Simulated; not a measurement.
# Sb2C2P6, r2SCAN with spin-orbit coupling: a self-consistent calculation at fixed positions

Program: an electronic-structure code (development build), plane waves with its own PAW datasets. The cell is a known structure type with other elements put in, at an estimated volume. It was generated, and needn't be a real material.

## Input

Lengths are in Å, energies in eV and positions fractional. Keys for the starting density, mixing and convergence are left out.

```yaml
crystal:
  lattice:
    - [5.761018, 0.0, 0.0]
    - [-2.880509, 4.989195, 0.0]
    - [-2.880509, 1.663065, 5.654337]
  atoms:
    - { symbol: Sb, position: [0.0, 0.0, 0.0] }
    - { symbol: Sb, position: [0.5, 0.5, 0.5] }
    - { symbol: C, position: [0.25, 0.75, 0.75] }
    - { symbol: C, position: [0.75, 0.25, 0.25] }
    - { symbol: P, position: [0.53, 0.75, 0.75] }
    - { symbol: P, position: [0.25, 0.03, 0.75] }
    - { symbol: P, position: [0.97, 0.47, 0.75] }
    - { symbol: P, position: [0.47, 0.25, 0.25] }
    - { symbol: P, position: [0.75, 0.97, 0.25] }
    - { symbol: P, position: [0.03, 0.53, 0.25] }
kpoints:
  mp_grid: { grid: [4, 4, 3], shift: [0.5, 0.5, 0.5] }
magnetization:
  noncollinear: true
  spin_orbit: true
scf:
  occupations: { method: fermi_dirac }
hamiltonian:
  pseudopotentials: { kind: paw_fr }
  xc: r2scan
basis:
  ecutwfc: 500
```

## Result

- Free energy: -18023.9672 eV per cell, -1802.3967 eV per atom (its zero depends on the PAW datasets)
- Energy extrapolated to zero smearing: -18023.9330 eV per cell
- Valence electrons: 68
- k-points at the start of the run: 16
- Spin: spinor wavefunctions, with every site's spin moment under 0.01 μB

Electrons near each atom are the smooth valence density's integral over a sphere (radii in Å: Sb 1.40, C 1.06, P 1.39). The spheres may overlap, only waves up to 11 Å⁻¹ are summed, and the values aren't ionic charges.

| Atom | Electrons |
|---|---|
| Sb 1 | 13.35 |
| Sb 2 | 13.35 |
| C 3 | 4.78 |
| C 4 | 4.78 |
| P 5 | 5.28 |
| P 6 | 5.28 |
| P 7 | 5.28 |
| P 8 | 5.28 |
| P 9 | 5.28 |
| P 10 | 5.28 |

Long-wave Fourier components of the smooth valence density, as its integral over the cell times exp(-iG·r), in electrons:

| h k l | d, Å | Re | Im |
|---|---|---|---|
| 0 1 1 | 4.300 | 12.3 | 0.00 |
| 1 0 -1 | 4.300 | 12.3 | 0.00 |
| 1 -1 0 | 4.300 | 12.3 | 0.00 |
| 0 1 -1 | 3.231 | 26.2 | 0.00 |
| 1 0 1 | 3.231 | 26.2 | 0.00 |
| 1 -1 -2 | 3.231 | 26.2 | 0.00 |
| 1 1 0 | 2.881 | 17.6 | 0.00 |
| 1 -2 -1 | 2.881 | 17.6 | 0.00 |
| 2 -1 -1 | 2.881 | 17.6 | 0.00 |
| 0 0 2 | 2.827 | 3.21 | 0.00 |
| 1 1 -1 | 2.567 | -5.67 | 0.00 |
| 1 -2 0 | 2.567 | 5.67 | 0.00 |
| 1 1 1 | 2.567 | 5.67 | 0.00 |
| 1 -2 -2 | 2.567 | -5.66 | 0.00 |

This state isn't known to be the ground state.
